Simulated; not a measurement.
# O3LaV, r2SCAN: a self-consistent calculation at fixed positions

Program: an electronic-structure code (development build), plane waves with its own PAW datasets. The cell is strained, with displaced atoms. It was generated, and needn't be a real material.

## Input

Lengths are in Å, energies in eV and positions fractional. Keys for the starting density, mixing and convergence are left out.

```yaml
crystal:
  lattice:
    - [3.987617, 0.050459, 0.024476]
    - [0.050459, 3.960091, 0.038757]
    - [0.024476, 0.038757, 3.843011]
  atoms:
    - { symbol: O, position: [0.513096, 0.486902, 0.010744] }
    - { symbol: O, position: [0.006973, 0.50097, 0.501874] }
    - { symbol: O, position: [0.517281, 0.99652, 0.511297] }
    - { symbol: La, position: [0.002531, 0.997883, 0.997745] }
    - { symbol: V, position: [0.501998, 0.499605, 0.492758] }
kpoints:
  mp_grid: { grid: [5, 5, 5], shift: [0.0, 0.5, 0.5] }
magnetization:
  spin_polarized: false
scf:
  occupations: { method: gaussian, width: 0.2891 }
  lower_state_search: "off"
hamiltonian:
  pseudopotentials: { kind: paw }
  xc: r2scan
basis:
  ecutwfc: 500
```

## Result

- Free energy: -10895.2694 eV per cell, -2179.0539 eV per atom (its zero depends on the PAW datasets)
- Energy extrapolated to zero smearing: -10895.1964 eV per cell
- Valence electrons: 42
- k-points at the start of the run: 63
- Spin: not polarised

Electrons near each atom are the smooth valence density's integral over a sphere (radii in Å: O 0.95, La 1.40, V 1.40). The spheres may overlap, only waves up to 11 Å⁻¹ are summed, and the values aren't ionic charges.

| Atom | Electrons |
|---|---|
| O 1 | 5.78 |
| O 2 | 5.74 |
| O 3 | 5.75 |
| La 4 | 8.09 |
| V 5 | 13.27 |

Long-wave Fourier components of the smooth valence density, as the integral over the cell of the density times exp(-iG·r), in electrons:

| h k l | d, Å | Re | Im |
|---|---|---|---|
| 1 0 0 | 3.986 | -9.04 | 0.79 |
| 0 1 0 | 3.959 | -9.07 | -0.23 |
| 0 0 1 | 3.842 | -9.10 | -0.28 |
| 1 1 0 | 2.845 | 7.23 | 0.52 |
| 0 1 1 | 2.784 | 7.01 | 0.55 |
| 1 0 1 | 2.783 | 6.99 | 0.38 |
| 1 -1 0 | 2.774 | 6.93 | -0.19 |
| 1 0 -1 | 2.750 | 6.87 | -0.52 |
| 0 1 -1 | 2.730 | 6.88 | -1.35 |
| 1 1 1 | 2.312 | 6.53 | -1.27 |
| 1 1 -1 | 2.262 | 6.33 | 0.38 |
| 1 -1 -1 | 2.255 | 6.28 | -0.34 |
| 1 -1 1 | 2.244 | 6.07 | -1.94 |
| 2 0 0 | 1.993 | 16.0 | -1.59 |

This state isn't known to be the ground state.
